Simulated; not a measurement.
# AmO2, PBE +U with spin-orbit coupling: a self-consistent calculation at fixed positions

Program: an electronic-structure code (development build), plane waves with its own PAW datasets. The cell is a known structure type with other elements put in, at an estimated volume. It was generated, and needn't be a real material.

## Input

Lengths are in Å, energies in eV and positions fractional. Keys for the starting density, mixing and convergence are left out.

```yaml
crystal:
  lattice:
    - [0.0, 2.69310134, 2.69310134]
    - [2.69310134, 0.0, 2.69310134]
    - [2.69310134, 2.69310134, 0.0]
  atoms:
    - { symbol: Am, position: [0.0, 0.0, 0.0] }
    - { symbol: O, position: [0.25, 0.25, 0.25] }
    - { symbol: O, position: [0.75, 0.75, 0.75] }
kpoints:
  mp_grid: { grid: [6, 6, 6], shift: [0.0, 0.0, 0.0] }
magnetization:
  noncollinear: true
  spin_orbit: true
scf:
  occupations: { method: fermi_dirac }
hamiltonian:
  pseudopotentials: { kind: paw_fr }
  xc: pbe
  hubbard:
    projectors: all-electron-ortho-atomic
    sites: [{ species: Am, l: f, u: 5.13, j: 0.84 }]
basis:
  ecutwfc: 420
```

## Result

- Free energy: -16857.8787 eV per cell, -5619.2929 eV per atom (its zero depends on the PAW datasets)
- Energy extrapolated to zero smearing: -16857.8171 eV per cell
- Valence electrons: 29
- k-points at the start of the run: 16
- Spin: spinor wavefunctions, with every site's spin moment under 0.01 μB

Electrons near each atom are the smooth valence density's integral over a sphere (radii in Å: Am 1.40, O 0.95). The spheres may overlap, only waves up to 11 Å⁻¹ are summed, and the values aren't ionic charges.

| Atom | Electrons |
|---|---|
| Am 1 | 14.38 |
| O 2 | 5.70 |
| O 3 | 5.70 |

Eigenvalues of the Hubbard occupation matrices (spin and orbital together):

- Am 1 5f: 0.03 0.03 0.03 0.03 0.03 0.03 0.06 0.06 0.92 0.92 0.96 0.96 0.96 0.96

Long-wave Fourier components of the smooth valence density, as the integral over the cell of the density times exp(-iG·r), in electrons:

| h k l | d, Å | Re | Im |
|---|---|---|---|
| 0 0 1 | 3.110 | 8.91 | 0.00 |
| 0 1 0 | 3.110 | 8.91 | 0.00 |
| 1 0 0 | 3.110 | 8.91 | 0.00 |
| 1 1 1 | 3.110 | 8.91 | 0.00 |
| 0 1 1 | 2.693 | -0.89 | 0.00 |
| 1 0 1 | 2.693 | -0.89 | 0.00 |
| 1 1 0 | 2.693 | -0.89 | 0.00 |
| 0 1 -1 | 1.904 | 9.75 | 0.00 |
| 1 0 -1 | 1.904 | 9.75 | 0.00 |
| 1 1 2 | 1.904 | 9.75 | 0.00 |
| 1 -1 0 | 1.904 | 9.75 | 0.00 |
| 1 2 1 | 1.904 | 9.75 | 0.00 |
| 2 1 1 | 1.904 | 9.75 | 0.00 |
| 0 1 2 | 1.624 | 2.69 | 0.00 |

A later search on this cell and these settings reached a state 106 meV per atom lower, so the state above isn't the ground state. An open f shell has many self-consistent states, and a run often ends in a higher one.
